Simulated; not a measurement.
# In2Co3S2, r2SCAN: a self-consistent calculation at fixed positions

Program: an electronic-structure code (development build), plane waves with its own PAW datasets. The cell is a crystal's, with a point defect. It was generated, and needn't be a real material.

## Input

Lengths are in Å, energies in eV and positions fractional. Keys for the starting density, mixing and convergence are left out.

```yaml
crystal:
  lattice:
    - [-0.015994, -3.047992, 4.401024]
    - [2.600318, -1.631773, -4.418551]
    - [2.923564, 1.635736, 4.401175]
  atoms:
    - { symbol: In, position: [0.025183, 0.014321, 0.98607] }
    - { symbol: Co, position: [0.993059, 0.51599, 0.515205] }
    - { symbol: S, position: [0.477654, 0.017754, 0.494079] }
    - { symbol: Co, position: [0.020519, 0.000577, 0.472396] }
    - { symbol: S, position: [0.733297, 0.278207, 0.85325] }
    - { symbol: Co, position: [0.280456, 0.704365, 0.151349] }
    - { symbol: In, position: [0.503548, 0.519376, 0.489813] }
kpoints:
  mp_grid: { grid: [4, 4, 4], shift: [0.0, 0.5, 0.5] }
magnetization:
  spin_polarized: false
scf:
  occupations: { method: gaussian, width: 0.2024 }
  lower_state_search: "off"
hamiltonian:
  pseudopotentials: { kind: paw }
  xc: r2scan
basis:
  ecutwfc: 500
```

## Result

- Free energy: -28426.4610 eV per cell, -4060.9230 eV per atom (its zero depends on the PAW datasets)
- Energy extrapolated to zero smearing: -28426.3766 eV per cell
- Valence electrons: 89
- k-points at the start of the run: 32
- Spin: not polarised

Electrons near each atom are the smooth valence density's integral over a sphere (radii in Å: In 1.40, Co 1.39, S 1.32). The spheres may overlap, only waves up to 11 Å⁻¹ are summed, and the values aren't ionic charges.

| Atom | Electrons |
|---|---|
| In 1 | 11.45 |
| Co 2 | 16.92 |
| S 3 | 5.60 |
| Co 4 | 16.99 |
| S 5 | 5.41 |
| Co 6 | 16.87 |
| In 7 | 11.52 |

Long-wave Fourier components of the smooth valence density, as its integral over the cell times exp(-iG·r), in electrons:

| h k l | d, Å | Re | Im |
|---|---|---|---|
| 0 0 1 | 4.581 | -22.4 | -9.82 |
| 1 -1 1 | 4.407 | 0.43 | 10.4 |
| 0 1 0 | 4.399 | -0.76 | 11.3 |
| 1 0 0 | 4.387 | 21.9 | -13.4 |
| 1 -1 0 | 3.854 | -1.31 | 0.97 |
| 0 1 -1 | 3.854 | -1.94 | 2.56 |
| 1 0 1 | 3.831 | -22.3 | -3.47 |
| 1 -1 2 | 2.763 | 21.4 | 11.1 |
| 1 0 -1 | 2.762 | 2.57 | -7.21 |
| 0 1 1 | 2.759 | 20.7 | 3.07 |
| 1 -2 1 | 2.690 | 5.45 | -1.02 |
| 2 -1 1 | 2.677 | 25.3 | 0.02 |
| 1 1 0 | 2.673 | 24.8 | -2.60 |
| 0 1 -2 | 2.368 | -9.45 | -10.9 |

This state isn't known to be the ground state.
